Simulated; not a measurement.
# Zn2Li2F8, a composed functional: a self-consistent calculation at fixed positions

Program: an electronic-structure code (development build), plane waves with its own PAW datasets. The cell is a known structure type with other elements put in, at an estimated volume. It was generated, and needn't be a real material.

## Input

Lengths are in Å, energies in eV and positions fractional. Keys for the starting density, mixing and convergence are left out.

```yaml
crystal:
  lattice:
    - [0.0, 4.931681, 0.0]
    - [4.931681, 0.0, 0.0]
    - [2.465841, 2.465841, -5.265205]
  atoms:
    - { symbol: Zn, position: [0.0, 0.0, 0.0] }
    - { symbol: Zn, position: [0.75, 0.25, 0.5] }
    - { symbol: Li, position: [0.5, 0.5, 0.0] }
    - { symbol: Li, position: [0.25, 0.75, 0.5] }
    - { symbol: F, position: [0.323, 0.397, 0.658] }
    - { symbol: F, position: [0.147, 0.269, 0.158] }
    - { symbol: F, position: [0.019, 0.945, 0.658] }
    - { symbol: F, position: [0.695, 0.573, 0.158] }
    - { symbol: F, position: [0.427, 0.853, 0.842] }
    - { symbol: F, position: [0.603, 0.981, 0.342] }
    - { symbol: F, position: [0.731, 0.305, 0.842] }
    - { symbol: F, position: [0.055, 0.677, 0.342] }
kpoints:
  mp_grid: { grid: [4, 4, 4], shift: [0.0, 0.0, 0.5] }
magnetization:
  spin_polarized: false
scf:
  occupations: { method: fermi_dirac, width: 0.0142 }
  lower_state_search: "off"
hamiltonian:
  pseudopotentials: { kind: paw }
  xc:
    exchange: { pbe: { weight: 1.0, kappa: 0.715, mu: 0.1172 } }
    correlation: pbe
basis:
  ecutwfc: 420
```

## Result

- Free energy: -13333.6247 eV per cell, -1111.1354 eV per atom (its zero depends on the PAW datasets)
- Energy extrapolated to zero smearing: -13333.6141 eV per cell
- Valence electrons: 86
- k-points at the start of the run: 12
- Spin: not polarised

Electrons near each atom are the smooth valence density's integral over a sphere (radii in Å: Zn 1.40, Li 1.40, F 0.96). The spheres may overlap, only waves up to 11 Å⁻¹ are summed, and the values aren't ionic charges.

| Atom | Electrons |
|---|---|
| Zn 1 | 10.92 |
| Zn 2 | 10.92 |
| Li 3 | 5.26 |
| Li 4 | 5.26 |
| F 5 | 6.60 |
| F 6 | 6.60 |
| F 7 | 6.60 |
| F 8 | 6.60 |
| F 9 | 6.60 |
| F 10 | 6.60 |
| F 11 | 6.60 |
| F 12 | 6.60 |

Long-wave Fourier components of the smooth valence density, as its integral over the cell times exp(-iG·r), in electrons:

| h k l | d, Å | Re | Im |
|---|---|---|---|
| 0 1 0 | 4.466 | 7.13 | -7.13 |
| 0 1 1 | 4.466 | 7.13 | 7.13 |
| 1 0 0 | 4.466 | 7.13 | 7.13 |
| 1 0 1 | 4.466 | 7.13 | -7.13 |
| 1 1 0 | 2.907 | 18.0 | 0.00 |
| 1 -1 -1 | 2.907 | 18.0 | 0.00 |
| 1 1 2 | 2.907 | 18.0 | 0.00 |
| 1 -1 1 | 2.907 | 18.0 | 0.00 |
| 0 1 2 | 2.860 | -1.80 | 1.80 |
| 0 1 -1 | 2.860 | -1.80 | -1.80 |
| 1 0 2 | 2.860 | -1.80 | -1.80 |
| 1 0 -1 | 2.860 | -1.80 | 1.80 |
| 0 0 2 | 2.633 | 2.88 | 0.00 |
| 0 2 1 | 2.466 | -6.27 | 0.00 |

This state isn't known to be the ground state.
